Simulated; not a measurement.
# Pt2Sb2, a composed functional: a self-consistent calculation at fixed positions

Program: an electronic-structure code (development build), plane waves with its own PAW datasets. The cell matches entry 1539486 of the Crystallography Open Database, at 1.024 times its volume per atom.

## Input

Lengths are in Å, energies in eV and positions fractional. Keys for the starting density, mixing and convergence are left out.

```yaml
crystal:
  lattice:
    - [4.15288653, 0.0, 0.0]
    - [-2.07644327, 3.59650054, 0.0]
    - [0.0, 0.0, 5.51366246]
  atoms:
    - { symbol: Pt, position: [0.0, 0.0, 0.0] }
    - { symbol: Pt, position: [0.0, 0.0, 0.5] }
    - { symbol: Sb, position: [0.3333, 0.6667, 0.25] }
    - { symbol: Sb, position: [0.6666, 0.3333, 0.75] }
kpoints:
  mp_grid: { grid: [5, 5, 3], shift: [0.0, 0.0, 0.5] }
magnetization:
  spin_polarized: false
scf:
  occupations: { method: methfessel_paxton, width: 0.0528 }
  lower_state_search: "off"
hamiltonian:
  pseudopotentials: { kind: paw }
  xc: { exchange: { rpw86: 0.35, slater: 0.65 }, correlation: lyp }
basis:
  ecutwfc: 420
```

## Result

- Free energy: -37321.1185 eV per cell, -9330.2796 eV per atom (its zero depends on the PAW datasets)
- Energy extrapolated to zero smearing: -37321.1180 eV per cell
- Valence electrons: 66
- k-points at the start of the run: 18
- Spin: not polarised

Electrons near each atom are the smooth valence density's integral over a sphere (radii in Å: Pt 1.40, Sb 1.40). The spheres may overlap, only waves up to 11 Å⁻¹ are summed, and the values aren't ionic charges.

| Atom | Electrons |
|---|---|
| Pt 1 | 17.14 |
| Pt 2 | 17.14 |
| Sb 3 | 13.19 |
| Sb 4 | 13.19 |

Long-wave Fourier components of the smooth valence density, as its integral over the cell times exp(-iG·r), in electrons:

| h k l | d, Å | Re | Im |
|---|---|---|---|
| 1 0 0 | 3.596 | 15.0 | 0.00 |
| 1 -1 0 | 3.596 | 15.0 | 0.00 |
| 0 1 0 | 3.596 | 15.0 | 0.00 |
| 1 0 1 | 3.012 | -15.4 | 0.00 |
| 1 0 -1 | 3.012 | 15.4 | 0.00 |
| 1 -1 1 | 3.012 | 15.4 | 0.00 |
| 1 -1 -1 | 3.012 | -15.4 | 0.00 |
| 0 1 1 | 3.012 | 15.4 | 0.00 |
| 0 1 -1 | 3.012 | -15.4 | 0.00 |
| 0 0 2 | 2.757 | 3.62 | 0.00 |
| 1 0 2 | 2.188 | 21.2 | 0.00 |
| 1 0 -2 | 2.188 | 21.2 | 0.00 |
| 1 -1 2 | 2.188 | 21.2 | 0.00 |
| 1 -1 -2 | 2.188 | 21.2 | 0.00 |

This state isn't known to be the ground state.
